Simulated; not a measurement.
# S4Na6Au2, PBE: a self-consistent calculation at fixed positions

Program: an electronic-structure code (development build), plane waves with its own PAW datasets. The cell is disordered. It was generated, and needn't be a real material.

## Input

Lengths are in Å, energies in eV and positions fractional. Keys for the starting density, mixing and convergence are left out.

```yaml
crystal:
  lattice:
    - [6.752656, 0.756727, 0.018471]
    - [0.407646, 6.148933, -0.276405]
    - [1.842289, 0.596392, 7.632501]
  atoms:
    - { symbol: S, position: [0.93666, 0.326659, 0.768441] }
    - { symbol: S, position: [0.305533, 0.395094, 0.365228] }
    - { symbol: S, position: [0.797679, 0.626592, 0.138446] }
    - { symbol: S, position: [0.878869, 0.956414, 0.252964] }
    - { symbol: Na, position: [0.629849, 0.255269, 0.071418] }
    - { symbol: Na, position: [0.047959, 0.778159, 0.522669] }
    - { symbol: Na, position: [0.345398, 0.875933, 0.148647] }
    - { symbol: Na, position: [0.881581, 0.344378, 0.422822] }
    - { symbol: Na, position: [0.539654, 0.79104, 0.482679] }
    - { symbol: Na, position: [0.044412, 0.894218, 0.898137] }
    - { symbol: Au, position: [0.48064, 0.230056, 0.674143] }
    - { symbol: Au, position: [0.677499, 0.710899, 0.824454] }
kpoints:
  mp_grid: { grid: [3, 3, 3], shift: [0.5, 0.0, 0.5] }
magnetization:
  spin_polarized: false
scf:
  occupations: { method: fermi_dirac }
  lower_state_search: "off"
hamiltonian:
  pseudopotentials: { kind: paw }
  xc: pbe
basis:
  ecutwfc: 420
```

## Result

- Free energy: -38829.3399 eV per cell, -3235.7783 eV per atom (its zero depends on the PAW datasets)
- Energy extrapolated to zero smearing: -38829.3183 eV per cell
- Valence electrons: 116
- k-points at the start of the run: 14
- Spin: not polarised

Electrons near each atom are the smooth valence density's integral over a sphere (radii in Å: S 1.32, Na 1.40, Au 1.40). The spheres may overlap, only waves up to 11 Å⁻¹ are summed, and the values aren't ionic charges.

| Atom | Electrons |
|---|---|
| S 1 | 5.10 |
| S 2 | 5.11 |
| S 3 | 5.12 |
| S 4 | 5.21 |
| Na 5 | 8.27 |
| Na 6 | 8.26 |
| Na 7 | 8.18 |
| Na 8 | 8.28 |
| Na 9 | 8.24 |
| Na 10 | 8.25 |
| Au 11 | 17.57 |
| Au 12 | 17.69 |

Long-wave Fourier components of the smooth valence density, as the integral over the cell of the density times exp(-iG·r), in electrons:

| h k l | d, Å | Re | Im |
|---|---|---|---|
| 0 0 1 | 7.637 | -4.55 | 14.2 |
| 1 0 0 | 6.494 | -12.7 | 21.0 |
| 0 1 0 | 6.072 | 3.70 | 8.34 |
| 1 0 1 | 5.660 | -8.09 | -1.27 |
| 1 1 0 | 4.868 | -4.13 | -0.22 |
| 0 1 1 | 4.764 | 6.57 | 6.68 |
| 0 1 -1 | 4.742 | 5.17 | 9.59 |
| 1 1 1 | 4.495 | 0.21 | -18.4 |
| 1 0 -1 | 4.450 | 7.72 | 16.9 |
| 1 -1 0 | 4.100 | 3.55 | -18.9 |
| 1 -1 1 | 3.858 | 17.5 | 8.82 |
| 0 0 2 | 3.818 | -2.28 | 0.84 |
| 1 1 -1 | 3.801 | 11.6 | 4.97 |
| 1 0 2 | 3.701 | -0.86 | 16.6 |

This state isn't known to be the ground state.
